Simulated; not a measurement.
# O4Co2H2, PBE: a self-consistent calculation at fixed positions

Program: an electronic-structure code (development build), plane waves with its own PAW datasets. The cell is a known structure type with other elements put in, at an estimated volume. It was generated, and needn't be a real material.

## Input

Lengths are in Å, energies in eV and positions fractional. Keys for the starting density, mixing and convergence are left out.

```yaml
crystal:
  lattice:
    - [3.04903397, 0.0, 0.0]
    - [1.52451698, -6.18716351, 0.0]
    - [0.0, 0.0, -3.83109181]
  atoms:
    - { symbol: O, position: [0.074, 0.852, 0.718], spin: 0.6, spin_axis: [-0.50002, 0.86602, 0.0] }
    - { symbol: O, position: [0.926, 0.148, 0.218], spin: 0.6, spin_axis: [-0.50002, 0.86602, 0.0] }
    - { symbol: O, position: [0.294, 0.412, 0.736], spin: 0.6, spin_axis: [-0.50002, 0.86602, 0.0] }
    - { symbol: O, position: [0.706, 0.588, 0.236], spin: 0.6, spin_axis: [-0.50002, 0.86602, 0.0] }
    - { symbol: Co, position: [0.678, 0.644, 0.75], spin: 2.0, spin_axis: [-0.50002, 0.86602, 0.0] }
    - { symbol: Co, position: [0.322, 0.356, 0.25], spin: 0.6, spin_axis: [-0.49998, -0.86604, 0.0] }
    - { symbol: H, position: [0.523, 0.954, 0.542], spin: 0.6, spin_axis: [-0.50002, 0.86602, 0.0] }
    - { symbol: H, position: [0.477, 0.046, 0.042], spin: 0.6, spin_axis: [-0.50002, 0.86602, 0.0] }
kpoints:
  mp_grid: { grid: [6, 3, 5], shift: [0.0, 0.0, 0.5] }
magnetization:
  noncollinear: true
  spin_orbit: false
scf:
  occupations: { method: fermi_dirac, width: 0.0126 }
hamiltonian:
  pseudopotentials: { kind: paw }
  xc: pbe
basis:
  ecutwfc: 420
```

## Result

- Free energy: -12544.3673 eV per cell, -1568.0459 eV per atom (its zero depends on the PAW datasets)
- Valence electrons: 60
- Spin: spinor wavefunctions
- Total spin moment of the cell: about (0.0, 0.0, 0.0) μB

Electrons near each atom are the smooth valence density's integral over a sphere (radii in Å: O 0.95, Co 1.39, H 0.66). The spheres may overlap, only waves up to 11 Å⁻¹ are summed, and the values aren't ionic charges. The spin moments are the program's own, under a smooth weight round each atom that overlaps its neighbours', so an atom can show some of a neighbour's spin and they needn't add up to the total.

| Atom | Electrons | Spin moment (x, y, z), μB |
|---|---|---|
| O 1 | 5.45 | -0.07, 0.20, 0.00 |
| O 2 | 5.45 | 0.07, -0.20, 0.00 |
| O 3 | 5.62 | 0.05, -0.14, 0.00 |
| O 4 | 5.62 | -0.05, 0.14, 0.00 |
| Co 5 | 17.07 | -0.46, 1.42, 0.00 |
| Co 6 | 17.07 | 0.47, -1.42, 0.00 |
| H 7 | 0.39 | -0.03, 0.09, 0.00 |
| H 8 | 0.39 | 0.03, -0.09, 0.00 |

Long-wave Fourier components of the smooth valence density, as the integral over the cell of the density times exp(-iG·r), in electrons:

| h k l | d, Å | Re | Im |
|---|---|---|---|
| 0 1 0 | 6.187 | -20.4 | 0.00 |
| 0 1 1 | 3.257 | -22.7 | -1.36 |
| 0 1 -1 | 3.257 | 22.7 | -1.36 |
| 0 2 0 | 3.094 | -3.68 | 0.00 |
| 1 0 0 | 2.961 | -6.26 | 0.00 |
| 1 1 0 | 2.961 | -6.26 | 0.00 |
| 1 2 0 | 2.452 | 27.8 | 0.00 |
| 1 -1 0 | 2.452 | 27.8 | 0.00 |
| 0 2 1 | 2.407 | 7.75 | -2.39 |
| 0 2 -1 | 2.407 | -7.75 | -2.39 |
| 1 0 1 | 2.343 | -9.40 | 1.15 |
| 1 0 -1 | 2.343 | 9.40 | 1.15 |
| 1 1 1 | 2.343 | 9.40 | -1.15 |
| 1 1 -1 | 2.343 | -9.40 | -1.15 |

This state isn't known to be the ground state.
